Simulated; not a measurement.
# Os2, PBE: a self-consistent calculation at fixed positions

Program: an electronic-structure code (development build), plane waves with its own PAW datasets. The cell is a known structure type with other elements put in, then strained and with its atoms displaced. It was generated, and needn't be a real material.

## Input

Lengths are in Å, energies in eV and positions fractional. Keys for the starting density, mixing and convergence are left out.

```yaml
crystal:
  lattice:
    - [2.70972, -0.013817, 0.043357]
    - [1.374227, -3.663835, 0.015631]
    - [-0.047394, -0.004716, -2.925544]
  atoms:
    - { symbol: Os, position: [0.170083, 0.745824, 0.737717] }
    - { symbol: Os, position: [0.903188, 0.332962, 0.255314] }
kpoints:
  mp_grid: { grid: [7, 5, 6], shift: [0.5, 0.0, 0.0] }
magnetization:
  spin_polarized: false
scf:
  occupations: { method: fermi_dirac }
  lower_state_search: "off"
hamiltonian:
  pseudopotentials: { kind: paw }
  xc: pbe
basis:
  ecutwfc: 420
```

## Result

- Free energy: -22767.7082 eV per cell, -11383.8541 eV per atom (its zero depends on the PAW datasets)
- Energy extrapolated to zero smearing: -22767.6866 eV per cell
- Valence electrons: 32
- k-points at the start of the run: 106
- Spin: not polarised

Electrons near each atom are the smooth valence density's integral over a sphere (radii in Å: Os 1.40). The spheres may overlap, only waves up to 11 Å⁻¹ are summed, and the values aren't ionic charges.

| Atom | Electrons |
|---|---|
| Os 1 | 15.40 |
| Os 2 | 15.40 |

Long-wave Fourier components of the smooth valence density, as its integral over the cell times exp(-iG·r), in electrons:

| h k l | d, Å | Re | Im |
|---|---|---|---|
| 0 1 0 | 3.657 | -5.66 | 1.43 |
| 0 0 1 | 2.924 | -0.99 | -0.02 |
| 1 1 0 | 2.549 | 7.06 | -3.65 |
| 1 0 0 | 2.531 | 9.58 | -2.25 |
| 0 1 1 | 2.288 | -11.8 | 2.70 |
| 0 1 -1 | 2.280 | 12.0 | -3.30 |
| 1 1 -1 | 1.950 | 6.89 | -3.76 |
| 1 0 -1 | 1.944 | -7.28 | 1.87 |
| 1 1 1 | 1.894 | -7.14 | 3.50 |
| 1 0 1 | 1.885 | 6.22 | -1.31 |
| 0 2 0 | 1.828 | -6.25 | 3.37 |
| 1 2 0 | 1.821 | -5.98 | 5.30 |
| 1 -1 0 | 1.803 | -7.35 | -0.13 |
| 1 2 -1 | 1.560 | 1.44 | -1.33 |

This state isn't known to be the ground state.
